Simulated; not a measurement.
# PTe, PBE: a self-consistent calculation at fixed positions

Program: an electronic-structure code (development build), plane waves with its own PAW datasets. The cell is a known structure type with other elements put in, then strained and with its atoms displaced. It was generated, and needn't be a real material.

## Input

Lengths are in Å, energies in eV and positions fractional. Keys for the starting density, mixing and convergence are left out.

```yaml
crystal:
  lattice:
    - [0.046343, 2.910062, 2.915833]
    - [2.973307, -0.011111, 2.973288]
    - [2.964206, 2.958415, -0.00201]
  atoms:
    - { symbol: P, position: [0.003001, 0.993368, 0.997206] }
    - { symbol: Te, position: [0.513563, 0.425126, 0.543293] }
kpoints:
  mp_grid: { grid: [5, 5, 5], shift: [0.5, 0.5, 0.0] }
magnetization:
  spin_polarized: false
scf:
  occupations: { method: fermi_dirac }
  lower_state_search: "off"
hamiltonian:
  pseudopotentials: { kind: paw }
  xc: pbe
basis:
  ecutwfc: 420
```

## Result

- Free energy: -7734.9768 eV per cell, -3867.4884 eV per atom (its zero depends on the PAW datasets)
- Energy extrapolated to zero smearing: -7734.9537 eV per cell
- Valence electrons: 21
- k-points at the start of the run: 63
- Spin: not polarised

Electrons near each atom are the smooth valence density's integral over a sphere (radii in Å: P 1.39, Te 1.40). The spheres may overlap, only waves up to 11 Å⁻¹ are summed, and the values aren't ionic charges.

| Atom | Electrons |
|---|---|
| P 1 | 4.15 |
| Te 2 | 13.93 |

Long-wave Fourier components of the smooth valence density, as its integral over the cell times exp(-iG·r), in electrons:

| h k l | d, Å | Re | Im |
|---|---|---|---|
| 0 1 0 | 3.429 | -7.03 | -4.58 |
| 0 0 1 | 3.415 | -7.75 | 2.80 |
| 1 1 1 | 3.411 | -8.06 | -1.08 |
| 1 0 0 | 3.341 | -8.01 | 0.82 |
| 0 1 1 | 2.945 | 10.6 | 1.90 |
| 1 1 0 | 2.945 | 10.1 | 3.48 |
| 1 0 1 | 2.939 | 10.2 | -3.20 |
| 1 2 1 | 2.102 | 5.75 | 3.55 |
| 0 1 -1 | 2.102 | 5.12 | 4.32 |
| 1 1 2 | 2.094 | 6.69 | -0.98 |
| 1 -1 0 | 2.067 | 5.68 | -3.32 |
| 1 0 -1 | 2.063 | 6.49 | 1.14 |
| 2 1 1 | 2.059 | 6.60 | 0.18 |
| 1 2 0 | 1.793 | -3.32 | -3.89 |

This state isn't known to be the ground state.
